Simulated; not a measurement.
# S2Ta, PBE: a self-consistent calculation at fixed positions

Program: an electronic-structure code (development build), plane waves with its own PAW datasets. The cell is a known structure type with other elements put in, then strained and with its atoms displaced. It was generated, and needn't be a real material.

## Input

Lengths are in Å, energies in eV and positions fractional. Keys for the starting density, mixing and convergence are left out.

```yaml
crystal:
  lattice:
    - [3.292906, -0.010185, -0.001018]
    - [-1.655274, 2.870445, 0.00074]
    - [0.003984, -1.909734, 6.20706]
  atoms:
    - { symbol: S, position: [0.222168, 0.469802, 0.757901] }
    - { symbol: S, position: [0.758773, 0.49527, 0.277191] }
    - { symbol: Ta, position: [0.055307, 0.007904, 0.004165] }
kpoints:
  mp_grid: { grid: [6, 7, 3], shift: [0.5, 0.5, 0.0] }
magnetization:
  spin_polarized: false
scf:
  occupations: { method: gaussian, width: 0.0993 }
  lower_state_search: "off"
hamiltonian:
  pseudopotentials: { kind: paw }
  xc: pbe
basis:
  ecutwfc: 420
```

## Result

- Free energy: -11739.1608 eV per cell, -3913.0536 eV per atom (its zero depends on the PAW datasets)
- Energy extrapolated to zero smearing: -11739.1571 eV per cell
- Valence electrons: 25
- k-points at the start of the run: 63
- Spin: not polarised

Electrons near each atom are the smooth valence density's integral over a sphere (radii in Å: S 1.32, Ta 1.40). The spheres may overlap, only waves up to 11 Å⁻¹ are summed, and the values aren't ionic charges.

| Atom | Electrons |
|---|---|
| S 1 | 5.53 |
| S 2 | 5.37 |
| Ta 3 | 11.32 |

Long-wave Fourier components of the smooth valence density, as its integral over the cell times exp(-iG·r), in electrons:

| h k l | d, Å | Re | Im |
|---|---|---|---|
| 0 0 1 | 6.207 | 10.2 | -0.23 |
| 0 0 2 | 3.104 | 1.35 | 0.87 |
| 0 1 -1 | 2.832 | 5.98 | -0.17 |
| 1 -1 0 | 2.830 | 5.63 | -1.78 |
| 1 0 0 | 2.815 | 6.19 | -2.07 |
| 0 1 0 | 2.739 | 1.43 | -0.79 |
| 1 -1 1 | 2.736 | 1.17 | -1.16 |
| 1 0 -1 | 2.723 | 1.19 | -2.61 |
| 0 1 -2 | 2.440 | 8.07 | 1.09 |
| 1 -1 -1 | 2.439 | 8.05 | -1.12 |
| 1 0 1 | 2.429 | 7.78 | -1.93 |
| 0 1 1 | 2.271 | 4.62 | -0.37 |
| 1 -1 2 | 2.269 | 4.39 | -1.61 |
| 1 0 -2 | 2.263 | 4.06 | -1.32 |

This state isn't known to be the ground state.
